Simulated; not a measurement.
# P2S7TaCs, a composed functional: a self-consistent calculation at fixed positions

Program: an electronic-structure code (development build), plane waves with its own PAW datasets. The cell is a known structure type with other elements put in, at an estimated volume, with no exact symmetry. It was generated, and needn't be a real material.

## Input

Lengths are in Å, energies in eV and positions fractional. Keys for the starting density, mixing and convergence are left out.

```yaml
crystal:
  lattice:
    - [4.04625372, 4.70642949, -0.00116802]
    - [4.20576749, -4.85058197, -0.13109184]
    - [1.01984149, -0.10694659, -6.74781546]
  atoms:
    - { symbol: P, position: [0.953984, 0.664199, 0.583772] }
    - { symbol: P, position: [0.337166, 0.080073, 0.41114] }
    - { symbol: S, position: [0.689361, 0.603193, 0.801695] }
    - { symbol: S, position: [0.378549, 0.344552, 0.225233] }
    - { symbol: S, position: [0.847957, 0.491817, 0.317835] }
    - { symbol: S, position: [0.480833, 0.171489, 0.646259] }
    - { symbol: S, position: [0.182617, 0.546169, 0.733886] }
    - { symbol: S, position: [0.431312, 0.806021, 0.28774] }
    - { symbol: S, position: [0.014601, 0.996717, 0.447518] }
    - { symbol: Ta, position: [0.495511, 0.493673, 0.478653] }
    - { symbol: Cs, position: [0.889033, 0.115182, 0.974331] }
kpoints:
  mp_grid: { grid: [3, 3, 3], shift: [0.5, 0.0, 0.5] }
magnetization:
  spin_polarized: false
scf:
  occupations: { method: fermi_dirac, width: 0.0428 }
  lower_state_search: "off"
hamiltonian:
  pseudopotentials: { kind: paw }
  xc: { exchange: pbe, correlation: pbe }
basis:
  ecutwfc: 420
```

## Result

- Free energy: -23432.5579 eV per cell, -2130.2325 eV per atom (its zero depends on the PAW datasets)
- Energy extrapolated to zero smearing: -23432.5378 eV per cell
- Valence electrons: 74
- k-points at the start of the run: 14
- Spin: not polarised

Electrons near each atom are the smooth valence density's integral over a sphere (radii in Å: P 1.39, S 1.32, Ta 1.40, Cs 1.40). The spheres may overlap, only waves up to 11 Å⁻¹ are summed, and the values aren't ionic charges.

| Atom | Electrons |
|---|---|
| P 1 | 5.20 |
| P 2 | 5.84 |
| S 3 | 5.40 |
| S 4 | 5.78 |
| S 5 | 5.35 |
| S 6 | 5.72 |
| S 7 | 5.53 |
| S 8 | 5.49 |
| S 9 | 5.62 |
| Ta 10 | 11.72 |
| Cs 11 | 6.70 |

Long-wave Fourier components of the smooth valence density, as its integral over the cell times exp(-iG·r), in electrons:

| h k l | d, Å | Re | Im |
|---|---|---|---|
| 0 0 1 | 6.729 | -20.2 | -2.81 |
| 0 1 0 | 6.286 | -11.9 | -2.89 |
| 1 0 0 | 6.105 | -8.99 | -0.55 |
| 0 1 1 | 4.965 | 5.86 | -5.54 |
| 1 0 1 | 4.782 | 6.24 | 10.7 |
| 1 -1 0 | 4.775 | 11.4 | -5.56 |
| 1 0 -1 | 4.299 | 12.5 | 1.54 |
| 0 1 -1 | 4.295 | 9.06 | 0.07 |
| 1 1 0 | 4.069 | 6.60 | 0.49 |
| 1 -1 -1 | 3.943 | -6.24 | 12.9 |
| 1 -1 1 | 3.847 | -6.43 | 8.81 |
| 1 1 1 | 3.767 | -8.94 | -3.72 |
| 0 0 2 | 3.364 | 0.70 | 6.23 |
| 1 1 -1 | 3.253 | 2.99 | 0.84 |

This state isn't known to be the ground state.
